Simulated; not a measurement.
# CaO, PBEsol: a self-consistent calculation at fixed positions

Program: an electronic-structure code (development build), plane waves with its own PAW datasets. The cell matches entry 1011095 of the Crystallography Open Database, at 1.137 times its volume per atom.

## Input

Lengths are in Å, energies in eV and positions fractional. Keys for the starting density, mixing and convergence are left out.

```yaml
crystal:
  lattice:
    - [0.0, 2.507576, 2.507576]
    - [2.507576, 0.0, 2.507576]
    - [2.507576, 2.507576, 0.0]
  atoms:
    - { symbol: Ca, position: [0.0, 0.0, 0.0] }
    - { symbol: O, position: [0.5, 0.5, 0.5] }
kpoints:
  mp_grid: { grid: [6, 6, 6], shift: [0.0, 0.0, 0.0] }
magnetization:
  spin_polarized: false
scf:
  occupations: { method: fermi_dirac }
  lower_state_search: "off"
hamiltonian:
  pseudopotentials: { kind: paw }
  xc: pbesol
basis:
  ecutwfc: 420
```

## Result

- Free energy: -2357.9042 eV per cell, -1178.9521 eV per atom (its zero depends on the PAW datasets)
- Energy extrapolated to zero smearing: -2357.9042 eV per cell
- Valence electrons: 16
- k-points at the start of the run: 16
- Spin: not polarised

Electrons near each atom are the smooth valence density's integral over a sphere (radii in Å: Ca 1.40, O 0.95). The spheres may overlap, only waves up to 11 Å⁻¹ are summed, and the values aren't ionic charges.

| Atom | Electrons |
|---|---|
| Ca 1 | 8.50 |
| O 2 | 5.58 |

Long-wave Fourier components of the smooth valence density, as its integral over the cell times exp(-iG·r), in electrons:

| h k l | d, Å | Re | Im |
|---|---|---|---|
| 0 0 1 | 2.896 | 1.02 | 0.00 |
| 0 1 0 | 2.896 | 1.02 | 0.00 |
| 1 0 0 | 2.896 | 1.02 | 0.00 |
| 1 1 1 | 2.896 | 1.02 | 0.00 |
| 0 1 1 | 2.508 | 8.74 | 0.00 |
| 1 0 1 | 2.508 | 8.74 | 0.00 |
| 1 1 0 | 2.508 | 8.74 | 0.00 |
| 0 1 -1 | 1.773 | 5.32 | 0.00 |
| 1 0 -1 | 1.773 | 5.32 | 0.00 |
| 1 1 2 | 1.773 | 5.32 | 0.00 |
| 1 2 1 | 1.773 | 5.32 | 0.00 |
| 1 -1 0 | 1.773 | 5.32 | 0.00 |
| 2 1 1 | 1.773 | 5.32 | 0.00 |
| 0 1 2 | 1.512 | 0.30 | 0.00 |

This state isn't known to be the ground state.
